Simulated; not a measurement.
# Ir3YbC2, r2SCAN +U: a self-consistent calculation at fixed positions

Program: an electronic-structure code (development build), plane waves with its own PAW datasets. The cell is a known structure type with other elements put in, at an estimated volume. It was generated, and needn't be a real material.

## Input

Lengths are in Å, energies in eV and positions fractional. Keys for the starting density, mixing and convergence are left out.

```yaml
crystal:
  lattice:
    - [5.017219, 0.0, 0.0]
    - [-2.50861, 4.345043, 0.0]
    - [0.0, 0.0, 3.507044]
  atoms:
    - { symbol: Ir, position: [0.5, 0.0, 0.5] }
    - { symbol: Ir, position: [0.5, 0.5, 0.5] }
    - { symbol: Ir, position: [0.0, 0.5, 0.5] }
    - { symbol: Yb, position: [0.0, 0.0, 0.0] }
    - { symbol: C, position: [0.3333, 0.6667, 0.0] }
    - { symbol: C, position: [0.6666, 0.3333, 0.0] }
kpoints:
  mp_grid: { grid: [4, 4, 5], shift: [0.0, 0.0, 0.0] }
magnetization:
  spin_polarized: false
scf:
  occupations: { method: cold, width: 0.0523 }
hamiltonian:
  pseudopotentials: { kind: paw }
  xc: r2scan
  hubbard:
    projectors: all-electron-ortho-atomic
    sites: [{ species: Yb, l: f, u_eff: 7.01 }]
basis:
  ecutwfc: 500
```

## Result

- Free energy: -50151.7571 eV per cell, -8358.6262 eV per atom (its zero depends on the PAW datasets)
- Energy extrapolated to zero smearing: -50151.7565 eV per cell
- Valence electrons: 83
- k-points at the start of the run: 21
- Spin: not polarised

Electrons near each atom are the smooth valence density's integral over a sphere (radii in Å: Ir 1.40, Yb 1.40, C 1.06). The spheres may overlap, only waves up to 11 Å⁻¹ are summed, and the values aren't ionic charges.

| Atom | Electrons |
|---|---|
| Ir 1 | 16.53 |
| Ir 2 | 16.53 |
| Ir 3 | 16.53 |
| Yb 4 | 22.32 |
| C 5 | 3.70 |
| C 6 | 3.70 |

Eigenvalues of the Hubbard occupation matrices (for one spin):

- Yb 4 4f: 0.99 0.99 0.99 0.99 0.99 0.99 1.00

Long-wave Fourier components of the smooth valence density, as its integral over the cell times exp(-iG·r), in electrons:

| h k l | d, Å | Re | Im |
|---|---|---|---|
| 0 1 0 | 4.345 | 3.69 | 0.00 |
| 1 0 0 | 4.345 | 3.69 | 0.00 |
| 1 -1 0 | 4.345 | 3.69 | 0.00 |
| 0 0 1 | 3.507 | -10.9 | 0.00 |
| 0 1 1 | 2.729 | 22.5 | 0.00 |
| 0 1 -1 | 2.729 | 22.5 | 0.00 |
| 1 0 1 | 2.729 | 22.5 | 0.00 |
| 1 0 -1 | 2.729 | 22.5 | 0.00 |
| 1 -1 1 | 2.729 | 22.5 | 0.00 |
| 1 -1 -1 | 2.729 | 22.5 | 0.00 |
| 1 1 0 | 2.509 | 9.91 | 0.00 |
| 1 -2 0 | 2.509 | 9.91 | 0.00 |
| 2 -1 0 | 2.509 | 9.91 | 0.00 |
| 0 2 0 | 2.172 | 31.3 | 0.00 |

This state isn't known to be the ground state.
